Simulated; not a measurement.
# ZnNiCu2, a composed functional: a self-consistent calculation at fixed positions

Program: an electronic-structure code (development build), plane waves with its own PAW datasets. The cell is strained, with displaced atoms. It was generated, and needn't be a real material.

## Input

Lengths are in Å, energies in eV and positions fractional. Keys for the starting density, mixing and convergence are left out.

```yaml
crystal:
  lattice:
    - [3.644935, 0.014222, -0.004944]
    - [0.014222, 3.620668, -0.019156]
    - [-0.004944, -0.019156, 3.634911]
  atoms:
    - { symbol: Zn, position: [0.518368, 0.454816, 0.985406] }
    - { symbol: Ni, position: [0.024199, 0.956067, 0.065818] }
    - { symbol: Cu, position: [0.044718, 0.432423, 0.474596] }
    - { symbol: Cu, position: [0.528824, 0.004462, 0.533934] }
kpoints:
  mp_grid: { grid: [3, 3, 3], shift: [0, 0, 0] }
magnetization:
  spin_polarized: false
scf:
  occupations: { method: methfessel_paxton, width: 0.0455 }
hamiltonian:
  pseudopotentials: { kind: paw }
  xc:
    exchange: pbe
    correlation: pbe
    exx: { coeff: 0.147, omega: 0.318 }
basis:
  ecutwfc: 420
```

## Result

The hybrid ran on the mesh above. Its free energy and density were then corrected to a 5×5×5 mesh, by adding the change that a PBE run showed between the two meshes.

- Free energy: -22406.4063 eV per cell, -5601.6016 eV per atom (its zero depends on the PAW datasets)
- Valence electrons: 68
- k-points at the start of the run: 14
- Spin: not polarised

Electrons near each atom are the smooth valence density's integral over a sphere (radii in Å: Zn 1.40, Ni 1.38, Cu 1.40). The spheres may overlap, only waves up to 11 Å⁻¹ are summed, and the values aren't ionic charges.

| Atom | Electrons |
|---|---|
| Zn 1 | 11.62 |
| Ni 2 | 17.80 |
| Cu 3 | 18.84 |
| Cu 4 | 18.81 |

Long-wave Fourier components of the smooth valence density, as the integral over the cell of the density times exp(-iG·r), in electrons:

| h k l | d, Å | Re | Im |
|---|---|---|---|
| 1 0 0 | 3.645 | 5.09 | -2.72 |
| 0 0 1 | 3.635 | -8.12 | -4.28 |
| 0 1 0 | 3.620 | 6.76 | -5.50 |
| 0 1 -1 | 2.579 | 1.87 | 7.58 |
| 1 1 0 | 2.579 | -6.49 | 3.74 |
| 1 0 -1 | 2.577 | 5.88 | 11.1 |
| 1 0 1 | 2.570 | 1.96 | -10.1 |
| 1 -1 0 | 2.559 | -5.09 | 2.60 |
| 0 1 1 | 2.552 | 3.42 | 6.10 |
| 1 1 -1 | 2.113 | 39.8 | 5.97 |
| 1 -1 1 | 2.098 | 34.7 | -20.5 |
| 1 1 1 | 2.094 | 38.8 | -2.73 |
| 1 -1 -1 | 2.087 | 36.0 | -11.5 |
| 2 0 0 | 1.822 | 33.7 | -13.6 |

This state isn't known to be the ground state. Spin polarisation was switched off, and a magnetic state may lie much lower.
